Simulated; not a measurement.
# Ce2O6V2, r2SCAN: a self-consistent calculation at fixed positions

Program: an electronic-structure code (development build), plane waves with its own PAW datasets. The cell is strained, with displaced atoms. It was generated, and needn't be a real material.

## Input

Lengths are in Å, energies in eV and positions fractional. Keys for the starting density, mixing and convergence are left out.

```yaml
crystal:
  lattice:
    - [3.807725, -0.046942, -3.772242]
    - [-0.059766, 3.744117, -0.012824]
    - [3.830335, -0.072589, 3.794852]
  atoms:
    - { symbol: Ce, position: [0.004799, 0.020682, 0.999088] }
    - { symbol: Ce, position: [0.491507, 0.037284, 0.476918] }
    - { symbol: O, position: [0.227543, 0.486207, 0.24269] }
    - { symbol: O, position: [0.762954, 0.455598, 0.738153] }
    - { symbol: O, position: [0.239873, 0.537, 0.756264] }
    - { symbol: O, position: [0.721957, 0.499111, 0.235985] }
    - { symbol: O, position: [0.009247, 0.99728, 0.520367] }
    - { symbol: O, position: [0.539302, 0.984332, 0.982096] }
    - { symbol: V, position: [0.000119, 0.52158, 0.510975] }
    - { symbol: V, position: [0.488182, 0.49473, 0.00974] }
kpoints:
  mp_grid: { grid: [4, 5, 4], shift: [0.5, 0.5, 0.0] }
magnetization:
  spin_polarized: false
scf:
  occupations: { method: fermi_dirac }
  lower_state_search: standard
hamiltonian:
  pseudopotentials: { kind: paw }
  xc: r2scan
basis:
  ecutwfc: 500
```

## Result

- Free energy: -22438.3144 eV per cell, -2243.8314 eV per atom (its zero depends on the PAW datasets)
- Energy extrapolated to zero smearing: -22438.0585 eV per cell
- Valence electrons: 86
- k-points at the start of the run: 40
- Spin: not polarised

Electrons near each atom are the smooth valence density's integral over a sphere (radii in Å: Ce 1.40, O 0.95, V 1.40). The spheres may overlap, only waves up to 11 Å⁻¹ are summed, and the values aren't ionic charges.

| Atom | Electrons |
|---|---|
| Ce 1 | 9.34 |
| Ce 2 | 9.33 |
| O 3 | 5.86 |
| O 4 | 5.84 |
| O 5 | 5.84 |
| O 6 | 5.85 |
| O 7 | 5.86 |
| O 8 | 5.83 |
| V 9 | 14.25 |
| V 10 | 14.09 |

Long-wave Fourier components of the smooth valence density, as the integral over the cell of the density times exp(-iG·r), in electrons:

| h k l | d, Å | Re | Im |
|---|---|---|---|
| 0 0 1 | 5.390 | 0.68 | 0.26 |
| 1 0 0 | 5.359 | 0.80 | -0.53 |
| 1 0 1 | 3.817 | -16.6 | 3.83 |
| 1 0 -1 | 3.783 | -16.2 | -2.63 |
| 0 1 0 | 3.743 | -16.4 | -1.45 |
| 0 1 -1 | 3.114 | 0.14 | -1.10 |
| 1 -1 0 | 3.094 | -1.93 | -0.33 |
| 1 1 0 | 3.044 | 1.54 | 2.61 |
| 0 1 1 | 3.036 | -0.94 | 0.20 |
| 1 -1 1 | 2.716 | 14.5 | 1.30 |
| 0 0 2 | 2.695 | 14.1 | -2.42 |
| 2 0 0 | 2.679 | 14.2 | -3.66 |
| 1 1 -1 | 2.670 | 14.1 | -1.75 |
| 1 -1 -1 | 2.652 | 14.5 | 8.26 |

This state isn't known to be the ground state. Spin polarisation was switched off, and a magnetic state may lie much lower.
